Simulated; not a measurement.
# CuS, RPBE with spin-orbit coupling: a self-consistent calculation at fixed positions

Program: an electronic-structure code (development build), plane waves with its own PAW datasets. The cell is a known structure type with other elements put in, then strained and with its atoms displaced. It was generated, and needn't be a real material.

## Input

Lengths are in Å, energies in eV and positions fractional. Keys for the starting density, mixing and convergence are left out.

```yaml
crystal:
  lattice:
    - [0.014296, 2.705619, 2.710501]
    - [2.631923, 0.043178, 2.681619]
    - [2.592547, 2.637362, 0.082554]
  atoms:
    - { symbol: Cu, position: [0.953813, 0.937931, 0.079705], spin: 1, spin_axis: [0.70085, 0.71296, 0.02232] }
    - { symbol: S, position: [0.275793, 0.256376, 0.227594] }
kpoints:
  mp_grid: { grid: [6, 6, 6], shift: [0.5, 0.5, 0.5] }
magnetization:
  noncollinear: true
  spin_orbit: true
scf:
  occupations: { method: fermi_dirac }
hamiltonian:
  pseudopotentials: { kind: paw_fr }
  xc: rpbe
basis:
  ecutwfc: 420
```

## Result

- Free energy: -7536.3366 eV per cell, -3768.1683 eV per atom (its zero depends on the PAW datasets)
- Energy extrapolated to zero smearing: -7536.3120 eV per cell
- Valence electrons: 25
- k-points at the start of the run: 216
- Spin: spinor wavefunctions, with every site's spin moment under 0.01 μB

Electrons near each atom are the smooth valence density's integral over a sphere (radii in Å: Cu 1.40, S 1.32). The spheres may overlap, only waves up to 11 Å⁻¹ are summed, and the values aren't ionic charges.

| Atom | Electrons |
|---|---|
| Cu 1 | 18.90 |
| S 2 | 5.52 |

Long-wave Fourier components of the smooth valence density, as the integral over the cell of the density times exp(-iG·r), in electrons:

| h k l | d, Å | Re | Im |
|---|---|---|---|
| 1 1 1 | 3.097 | 14.6 | 5.38 |
| 1 0 0 | 3.074 | 13.6 | 1.53 |
| 0 1 0 | 3.032 | 13.3 | 2.91 |
| 0 0 1 | 2.971 | 13.0 | -9.47 |
| 1 1 0 | 2.653 | 8.60 | 9.03 |
| 1 0 1 | 2.648 | 11.3 | -2.80 |
| 0 1 1 | 2.605 | 11.5 | -1.68 |
| 2 1 1 | 1.915 | 10.4 | 4.84 |
| 1 2 1 | 1.878 | 9.63 | 5.77 |
| 1 -1 0 | 1.866 | 11.2 | -1.13 |
| 1 1 2 | 1.847 | 10.6 | -3.32 |
| 1 0 -1 | 1.839 | 7.92 | 7.40 |
| 0 1 -1 | 1.836 | 7.13 | 8.14 |
| 2 2 1 | 1.623 | 6.02 | 7.03 |

This state isn't known to be the ground state.
